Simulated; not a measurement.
# Cu2SiZnSe4, PBEsol +U with spin-orbit coupling: a self-consistent calculation at fixed positions

Program: an electronic-structure code (development build), plane waves with its own PAW datasets. The cell is a known structure type with other elements put in, at an estimated volume. It was generated, and needn't be a real material.

## Input

Lengths are in Å, energies in eV and positions fractional. Keys for the starting density, mixing and convergence are left out.

```yaml
crystal:
  lattice:
    - [0.0, 5.588102, 0.0]
    - [5.588102, 0.0, 0.0]
    - [2.794051, 2.794051, -5.50086]
  atoms:
    - { symbol: Cu, position: [0.25, 0.75, 0.5], spin: 1, spin_axis: [0.41253, 0.41253, -0.81218] }
    - { symbol: Cu, position: [0.75, 0.25, 0.5], spin: 1, spin_axis: [0.41253, 0.41253, -0.81218] }
    - { symbol: Si, position: [0.5, 0.5, 0.0] }
    - { symbol: Zn, position: [0.0, 0.0, 0.0] }
    - { symbol: Se, position: [0.3794, 0.3794, 0.7526] }
    - { symbol: Se, position: [0.6206, 0.132, 0.2474] }
    - { symbol: Se, position: [0.868, 0.868, 0.7526] }
    - { symbol: Se, position: [0.132, 0.6206, 0.2474] }
kpoints:
  mp_grid: { grid: [4, 4, 3], shift: [0.5, 0.5, 0.5] }
magnetization:
  noncollinear: true
  spin_orbit: true
scf:
  occupations: { method: cold, width: 0.2485 }
hamiltonian:
  pseudopotentials: { kind: paw_fr }
  xc: pbesol
  hubbard:
    projectors: all-electron-ortho-atomic
    sites: [{ species: Cu, l: d, u_eff: 3.12 }]
basis:
  ecutwfc: 420
```

## Result

- Free energy: -38780.6364 eV per cell, -4847.5795 eV per atom (its zero depends on the PAW datasets)
- Energy extrapolated to zero smearing: -38780.6364 eV per cell
- Valence electrons: 118
- k-points at the start of the run: 26
- Spin: spinor wavefunctions, with every site's spin moment under 0.01 μB

Electrons near each atom are the smooth valence density's integral over a sphere (radii in Å: Cu 1.40, Si 1.40, Zn 1.40, Se 1.40). The spheres may overlap, only waves up to 11 Å⁻¹ are summed, and the values aren't ionic charges.

| Atom | Electrons |
|---|---|
| Cu 1 | 18.63 |
| Cu 2 | 18.63 |
| Si 3 | 3.33 |
| Zn 4 | 11.32 |
| Se 5 | 15.13 |
| Se 6 | 15.13 |
| Se 7 | 15.13 |
| Se 8 | 15.13 |

Eigenvalues of the Hubbard occupation matrices (spin and orbital together):

- Cu 1 3d: 0.98 0.98 0.99 0.99 0.99 0.99 0.99 0.99 0.99 0.99
- Cu 2 3d: 0.98 0.98 0.99 0.99 0.99 0.99 0.99 0.99 0.99 0.99

Long-wave Fourier components of the smooth valence density, as its integral over the cell times exp(-iG·r), in electrons:

| h k l | d, Å | Re | Im |
|---|---|---|---|
| 0 0 1 | 5.501 | -20.7 | 0.00 |
| 0 1 0 | 4.982 | 6.49 | 0.00 |
| 0 1 1 | 4.982 | 6.49 | 0.00 |
| 1 0 0 | 4.982 | 6.49 | 0.00 |
| 1 0 1 | 4.982 | 6.49 | 0.00 |
| 1 1 1 | 3.951 | -21.1 | 0.00 |
| 1 -1 0 | 3.951 | -21.1 | 0.00 |
| 1 1 0 | 3.209 | 39.9 | 45.3 |
| 1 1 2 | 3.209 | 39.9 | -45.3 |
| 1 -1 1 | 3.209 | 39.9 | 45.3 |
| 1 -1 -1 | 3.209 | 39.9 | -45.3 |
| 0 1 2 | 3.066 | 8.65 | 0.00 |
| 0 1 -1 | 3.066 | 8.65 | 0.00 |
| 1 0 2 | 3.066 | 8.65 | 0.00 |

This state isn't known to be the ground state.
